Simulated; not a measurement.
# PbTiO3, a composed functional: a self-consistent calculation at fixed positions

Program: an electronic-structure code (development build), plane waves with its own PAW datasets. The cell matches entry 2107528 of the Crystallography Open Database, at 1.006 times its volume per atom.

## Input

Lengths are in Å, energies in eV and positions fractional. Keys for the starting density, mixing and convergence are left out.

```yaml
crystal:
  lattice:
    - [3.95833328, 0.0, 0.0]
    - [0.0, 3.95833328, 0.0]
    - [0.0, 0.0, 4.02426709]
  atoms:
    - { symbol: Pb, position: [0.0, 0.0, 0.0] }
    - { symbol: Ti, position: [0.5, 0.5, 0.523] }
    - { symbol: O, position: [0.5, 0.5, 0.061] }
    - { symbol: O, position: [0.5, 0.0, 0.563] }
    - { symbol: O, position: [0.0, 0.5, 0.563] }
kpoints:
  mp_grid: { grid: [5, 5, 5], shift: [0.0, 0.0, 0.0] }
magnetization:
  spin_polarized: false
scf:
  occupations: { method: fermi_dirac }
  lower_state_search: "off"
hamiltonian:
  pseudopotentials: { kind: paw }
  xc:
    exchange: { pbe: { weight: 1.0, kappa: 0.968, mu: 0.1348 } }
    correlation: lyp
basis:
  ecutwfc: 420
```

## Result

- Free energy: -15909.6231 eV per cell, -3181.9246 eV per atom (its zero depends on the PAW datasets)
- Energy extrapolated to zero smearing: -15909.6230 eV per cell
- Valence electrons: 44
- k-points at the start of the run: 18
- Spin: not polarised

Electrons near each atom are the smooth valence density's integral over a sphere (radii in Å: Pb 1.40, Ti 1.40, O 0.95). The spheres may overlap, only waves up to 11 Å⁻¹ are summed, and the values aren't ionic charges.

| Atom | Electrons |
|---|---|
| Pb 1 | 11.79 |
| Ti 2 | 11.84 |
| O 3 | 5.68 |
| O 4 | 5.68 |
| O 5 | 5.68 |

Long-wave Fourier components of the smooth valence density, as its integral over the cell times exp(-iG·r), in electrons:

| h k l | d, Å | Re | Im |
|---|---|---|---|
| 0 0 1 | 4.024 | -3.86 | 3.26 |
| 0 1 0 | 3.958 | -4.36 | 0.00 |
| 1 0 0 | 3.958 | -4.36 | 0.00 |
| 0 1 1 | 2.822 | 9.71 | 0.64 |
| 0 1 -1 | 2.822 | 9.71 | -0.64 |
| 1 0 1 | 2.822 | 9.71 | 0.64 |
| 1 0 -1 | 2.822 | 9.71 | -0.64 |
| 1 1 0 | 2.799 | 9.37 | 0.00 |
| 1 -1 0 | 2.799 | 9.37 | 0.00 |
| 1 1 1 | 2.298 | 9.78 | -3.35 |
| 1 1 -1 | 2.298 | 9.78 | 3.35 |
| 1 -1 1 | 2.298 | 9.78 | -3.35 |
| 1 -1 -1 | 2.298 | 9.78 | 3.35 |
| 0 0 2 | 2.012 | 15.4 | -7.87 |

This state isn't known to be the ground state.
